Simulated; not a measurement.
# VF2, a composed functional: a self-consistent calculation at fixed positions

Program: an electronic-structure code (development build), plane waves with its own PAW datasets. The cell is a known structure type with other elements put in, at an estimated volume. It was generated, and needn't be a real material.

## Input

Lengths are in Å, energies in eV and positions fractional. Keys for the starting density, mixing and convergence are left out.

```yaml
crystal:
  lattice:
    - [2.85426469, 0.0, 0.0]
    - [-1.42713234, 2.47186845, 0.0]
    - [0.0, 0.0, 4.95573747]
  atoms:
    - { symbol: V, position: [0.0, 0.0, 0.0], spin: 2.0 }
    - { symbol: F, position: [0.33333, 0.66667, 0.2491] }
    - { symbol: F, position: [0.66667, 0.33333, 0.7509] }
kpoints:
  mp_grid: { grid: [7, 7, 4], shift: [0, 0, 0] }
magnetization:
  spin_polarized: true
scf:
  occupations: { method: fermi_dirac, width: 0.0228 }
hamiltonian:
  pseudopotentials: { kind: paw }
  xc:
    exchange: pbe
    correlation: pbe
    exx: { coeff: 0.347, omega: 0.258 }
basis:
  ecutwfc: 420
```

## Result

- Free energy: -4530.0292 eV per cell, -1510.0097 eV per atom (its zero depends on the PAW datasets)
- Energy extrapolated to zero smearing: -4530.0292 eV per cell
- Valence electrons: 27
- k-points at the start of the run: 28
- Spin: collinear
- Total spin moment of the cell: about 3.0 μB

Electrons near each atom are the smooth valence density's integral over a sphere (radii in Å: V 1.40, F 0.96). The spheres may overlap, only waves up to 11 Å⁻¹ are summed, and the values aren't ionic charges. The spin moments are the program's own, from other spheres that don't overlap.

| Atom | Electrons | Spin moment, μB |
|---|---|---|
| V 1 | 12.54 | 2.26 |
| F 2 | 6.80 | 0.05 |
| F 3 | 6.80 | 0.05 |

Long-wave Fourier components of the smooth valence density, as its integral over the cell times exp(-iG·r), in electrons:

| h k l | d, Å | Re | Im |
|---|---|---|---|
| 0 0 1 | 4.956 | 10.7 | 0.00 |
| 0 0 2 | 2.478 | -2.37 | 0.00 |
| 1 0 0 | 2.472 | 2.36 | 0.00 |
| 1 -1 0 | 2.472 | 2.36 | 0.00 |
| 0 1 0 | 2.472 | 2.36 | 0.00 |
| 1 0 1 | 2.212 | -1.17 | 0.00 |
| 1 0 -1 | 2.212 | 14.2 | 0.00 |
| 1 -1 1 | 2.212 | 14.2 | 0.00 |
| 1 -1 -1 | 2.212 | -1.17 | 0.00 |
| 0 1 1 | 2.212 | 14.2 | 0.00 |
| 0 1 -1 | 2.212 | -1.17 | 0.00 |
| 0 1 2 | 1.750 | 8.45 | 0.00 |
| 0 1 -2 | 1.750 | 8.24 | 0.00 |
| 1 0 2 | 1.750 | 8.24 | 0.00 |

This state isn't known to be the ground state.
